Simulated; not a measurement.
# Ba2CaTeO6, PBE: a self-consistent calculation at fixed positions

Program: an electronic-structure code (development build), plane waves with its own PAW datasets. The cell matches entry 2311579 of the Crystallography Open Database, at 1.027 times its volume per atom.

## Input

Lengths are in Å, energies in eV and positions fractional. Keys for the starting density, mixing and convergence are left out.

```yaml
crystal:
  lattice:
    - [0.0, 4.214075, 4.214075]
    - [4.214075, 0.0, 4.214075]
    - [4.214075, 4.214075, 0.0]
  atoms:
    - { symbol: Ba, position: [0.25, 0.25, 0.25] }
    - { symbol: Ba, position: [0.75, 0.75, 0.75] }
    - { symbol: Ca, position: [0.0, 0.0, 0.0] }
    - { symbol: Te, position: [0.5, 0.5, 0.5] }
    - { symbol: O, position: [0.731, 0.269, 0.269] }
    - { symbol: O, position: [0.269, 0.731, 0.269] }
    - { symbol: O, position: [0.269, 0.731, 0.731] }
    - { symbol: O, position: [0.731, 0.269, 0.731] }
    - { symbol: O, position: [0.269, 0.269, 0.731] }
    - { symbol: O, position: [0.731, 0.731, 0.269] }
kpoints:
  mp_grid: { grid: [4, 4, 4], shift: [0.0, 0.0, 0.0] }
magnetization:
  spin_polarized: false
scf:
  occupations: { method: fermi_dirac, width: 0.0364 }
  lower_state_search: "off"
hamiltonian:
  pseudopotentials: { kind: paw }
  xc: pbe
basis:
  ecutwfc: 420
```

## Result

- Free energy: -24109.2652 eV per cell, -2410.9265 eV per atom (its zero depends on the PAW datasets)
- Energy extrapolated to zero smearing: -24109.2652 eV per cell
- Valence electrons: 82
- k-points at the start of the run: 8
- Spin: not polarised

Electrons near each atom are the smooth valence density's integral over a sphere (radii in Å: Ba 1.40, Ca 1.40, Te 1.40, O 0.95). The spheres may overlap, only waves up to 11 Å⁻¹ are summed, and the values aren't ionic charges.

| Atom | Electrons |
|---|---|
| Ba 1 | 7.36 |
| Ba 2 | 7.36 |
| Ca 3 | 8.78 |
| Te 4 | 15.21 |
| O 5 | 5.72 |
| O 6 | 5.72 |
| O 7 | 5.72 |
| O 8 | 5.72 |
| O 9 | 5.72 |
| O 10 | 5.72 |

Long-wave Fourier components of the smooth valence density, as its integral over the cell times exp(-iG·r), in electrons:

| h k l | d, Å | Re | Im |
|---|---|---|---|
| 0 0 1 | 4.866 | -8.61 | 0.00 |
| 0 1 0 | 4.866 | -8.61 | 0.00 |
| 1 0 0 | 4.866 | -8.61 | 0.00 |
| 1 1 1 | 4.866 | -8.61 | 0.00 |
| 0 1 1 | 4.214 | 18.5 | 0.00 |
| 1 0 1 | 4.214 | 18.5 | 0.00 |
| 1 1 0 | 4.214 | 18.5 | 0.00 |
| 0 1 -1 | 2.980 | 12.9 | 0.00 |
| 1 0 -1 | 2.980 | 12.9 | 0.00 |
| 1 1 2 | 2.980 | 12.9 | 0.00 |
| 1 2 1 | 2.980 | 12.9 | 0.00 |
| 1 -1 0 | 2.980 | 12.9 | 0.00 |
| 2 1 1 | 2.980 | 12.9 | 0.00 |
| 0 1 2 | 2.541 | -2.11 | 0.00 |

This state isn't known to be the ground state.
